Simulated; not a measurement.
# BeNi, PBE: a self-consistent calculation at fixed positions

Program: an electronic-structure code (development build), plane waves with its own PAW datasets. The cell is a known structure type with other elements put in, then strained and with its atoms displaced. It was generated, and needn't be a real material.

## Input

Lengths are in Å, energies in eV and positions fractional. Keys for the starting density, mixing and convergence are left out.

```yaml
crystal:
  lattice:
    - [2.664007, -0.10092, -0.019828]
    - [-0.10092, 2.570527, 0.042052]
    - [-0.019828, 0.042052, 2.540513]
  atoms:
    - { symbol: Be, position: [0.99975, 0.995661, 0.988717] }
    - { symbol: Ni, position: [0.499878, 0.497304, 0.511921] }
kpoints:
  mp_grid: { grid: [7, 7, 7], shift: [0.5, 0.0, 0.5] }
magnetization:
  spin_polarized: false
scf:
  occupations: { method: fermi_dirac }
  lower_state_search: "off"
hamiltonian:
  pseudopotentials: { kind: paw }
  xc: pbe
basis:
  ecutwfc: 420
```

## Result

- Free energy: -5933.3580 eV per cell, -2966.6790 eV per atom (its zero depends on the PAW datasets)
- Energy extrapolated to zero smearing: -5933.3480 eV per cell
- Valence electrons: 20
- k-points at the start of the run: 172
- Spin: not polarised

Electrons near each atom are the smooth valence density's integral over a sphere (radii in Å: Be 1.31, Ni 1.38). The spheres may overlap, only waves up to 11 Å⁻¹ are summed, and the values aren't ionic charges.

| Atom | Electrons |
|---|---|
| Be 1 | 2.61 |
| Ni 2 | 18.24 |

Long-wave Fourier components of the smooth valence density, as its integral over the cell times exp(-iG·r), in electrons:

| h k l | d, Å | Re | Im |
|---|---|---|---|
| 1 0 0 | 2.658 | -12.3 | -0.01 |
| 0 1 0 | 2.564 | -12.1 | -0.20 |
| 0 0 1 | 2.539 | -12.0 | 0.97 |
| 1 -1 0 | 1.920 | 10.1 | -0.16 |
| 1 0 -1 | 1.848 | 9.69 | 0.73 |
| 0 1 1 | 1.834 | 9.64 | -0.56 |
| 1 0 1 | 1.824 | 9.56 | -0.71 |
| 1 1 0 | 1.778 | 9.33 | 0.17 |
| 0 1 -1 | 1.776 | 9.30 | 0.86 |
| 1 -1 -1 | 1.557 | -8.21 | -0.48 |
| 1 -1 1 | 1.507 | -7.89 | 0.71 |
| 1 1 1 | 1.466 | -7.64 | 0.42 |
| 1 1 -1 | 1.448 | -7.50 | -0.68 |
| 2 0 0 | 1.329 | 6.54 | 0.01 |

This state isn't known to be the ground state.
